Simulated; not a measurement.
# O6W2, r2SCAN with spin-orbit coupling: a self-consistent calculation at fixed positions

Program: an electronic-structure code (development build), plane waves with its own PAW datasets. The cell matches entry 1521534 of the Crystallography Open Database, at 1.000 times its volume per atom.

## Input

Lengths are in Å, energies in eV and positions fractional. Keys for the starting density, mixing and convergence are left out.

```yaml
crystal:
  lattice:
    - [5.558, 0.0, 0.0]
    - [0.0, 5.558, 0.0]
    - [0.0, 0.0, 3.745]
  atoms:
    - { symbol: O, position: [0.25, 0.25, 0.478] }
    - { symbol: O, position: [0.75, 0.75, 0.522] }
    - { symbol: W, position: [0.25, 0.25, 0.9271], spin: 1, spin_axis: [0.0, 0.0, 1.0] }
    - { symbol: W, position: [0.75, 0.75, 0.0729], spin: 1, spin_axis: [0.0, 0.0, 1.0] }
    - { symbol: O, position: [0.0, 0.0, 0.0] }
    - { symbol: O, position: [0.5, 0.0, 0.0] }
    - { symbol: O, position: [0.5, 0.5, 0.0] }
    - { symbol: O, position: [0.0, 0.5, 0.0] }
kpoints:
  mp_grid: { grid: [3, 3, 5], shift: [0.5, 0.5, 0.0] }
magnetization:
  noncollinear: true
  spin_orbit: true
scf:
  occupations: { method: gaussian, width: 0.0216 }
hamiltonian:
  pseudopotentials: { kind: paw_fr }
  xc: r2scan
basis:
  ecutwfc: 500
```

## Result

- Free energy: -24158.9930 eV per cell, -3019.8741 eV per atom (its zero depends on the PAW datasets)
- Energy extrapolated to zero smearing: -24158.9930 eV per cell
- Valence electrons: 64
- k-points at the start of the run: 9
- Spin: spinor wavefunctions, with every site's spin moment under 0.01 μB

Electrons near each atom are the smooth valence density's integral over a sphere (radii in Å: O 0.95, W 1.40). The spheres may overlap, only waves up to 11 Å⁻¹ are summed, and the values aren't ionic charges.

| Atom | Electrons |
|---|---|
| O 1 | 5.95 |
| O 2 | 5.95 |
| W 3 | 13.38 |
| W 4 | 13.38 |
| O 5 | 5.73 |
| O 6 | 5.73 |
| O 7 | 5.73 |
| O 8 | 5.73 |

Long-wave Fourier components of the smooth valence density, as its integral over the cell times exp(-iG·r), in electrons:

| h k l | d, Å | Re | Im |
|---|---|---|---|
| 1 1 0 | 3.930 | -27.9 | 0.00 |
| 1 -1 0 | 3.930 | 27.9 | 0.00 |
| 0 0 1 | 3.745 | 25.6 | 0.00 |
| 0 1 1 | 3.106 | 5.29 | 0.00 |
| 0 1 -1 | 3.106 | -5.29 | 0.00 |
| 1 0 1 | 3.106 | 5.29 | 0.00 |
| 1 0 -1 | 3.106 | -5.29 | 0.00 |
| 0 2 0 | 2.779 | -4.39 | 0.00 |
| 2 0 0 | 2.779 | -4.39 | 0.00 |
| 1 1 1 | 2.711 | -2.93 | 0.00 |
| 1 1 -1 | 2.711 | -2.93 | 0.00 |
| 1 -1 1 | 2.711 | 2.93 | 0.00 |
| 1 -1 -1 | 2.711 | 2.93 | 0.00 |
| 0 2 1 | 2.232 | 12.2 | 0.00 |

This state isn't known to be the ground state.
